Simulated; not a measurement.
# SePr, PBE: a self-consistent calculation at fixed positions

Program: an electronic-structure code (development build), plane waves with its own PAW datasets. The cell matches entry 1541613 of the Crystallography Open Database, at 0.989 times its volume per atom.

## Input

Lengths are in Å, energies in eV and positions fractional. Keys for the starting density, mixing and convergence are left out.

```yaml
crystal:
  lattice:
    - [0.0, 2.963229, 2.963229]
    - [2.963229, 0.0, 2.963229]
    - [2.963229, 2.963229, 0.0]
  atoms:
    - { symbol: Se, position: [0.5, 0.5, 0.5] }
    - { symbol: Pr, position: [0.0, 0.0, 0.0] }
kpoints:
  mp_grid: { grid: [5, 5, 5], shift: [0.0, 0.0, 0.0] }
magnetization:
  spin_polarized: false
scf:
  occupations: { method: fermi_dirac }
  lower_state_search: "off"
hamiltonian:
  pseudopotentials: { kind: paw }
  xc: pbe
basis:
  ecutwfc: 420
```

## Result

- Free energy: -12406.9842 eV per cell, -6203.4921 eV per atom (its zero depends on the PAW datasets)
- Energy extrapolated to zero smearing: -12406.7664 eV per cell
- Valence electrons: 29
- k-points at the start of the run: 10
- Spin: not polarised

Electrons near each atom are the smooth valence density's integral over a sphere (radii in Å: Se 1.40, Pr 1.40). The spheres may overlap, only waves up to 11 Å⁻¹ are summed, and the values aren't ionic charges.

| Atom | Electrons |
|---|---|
| Se 1 | 15.23 |
| Pr 2 | 10.42 |

Long-wave Fourier components of the smooth valence density, as its integral over the cell times exp(-iG·r), in electrons:

| h k l | d, Å | Re | Im |
|---|---|---|---|
| 0 0 1 | 3.422 | -5.17 | 0.00 |
| 0 1 0 | 3.422 | -5.17 | 0.00 |
| 1 0 0 | 3.422 | -5.17 | 0.00 |
| 1 1 1 | 3.422 | -5.17 | 0.00 |
| 0 1 1 | 2.963 | 16.3 | 0.00 |
| 1 0 1 | 2.963 | 16.3 | 0.00 |
| 1 1 0 | 2.963 | 16.3 | 0.00 |
| 0 1 -1 | 2.095 | 10.9 | 0.00 |
| 1 0 -1 | 2.095 | 10.9 | 0.00 |
| 1 1 2 | 2.095 | 10.9 | 0.00 |
| 1 2 1 | 2.095 | 10.9 | 0.00 |
| 1 -1 0 | 2.095 | 10.9 | 0.00 |
| 2 1 1 | 2.095 | 10.9 | 0.00 |
| 0 1 2 | 1.787 | -5.20 | 0.00 |

This state isn't known to be the ground state.
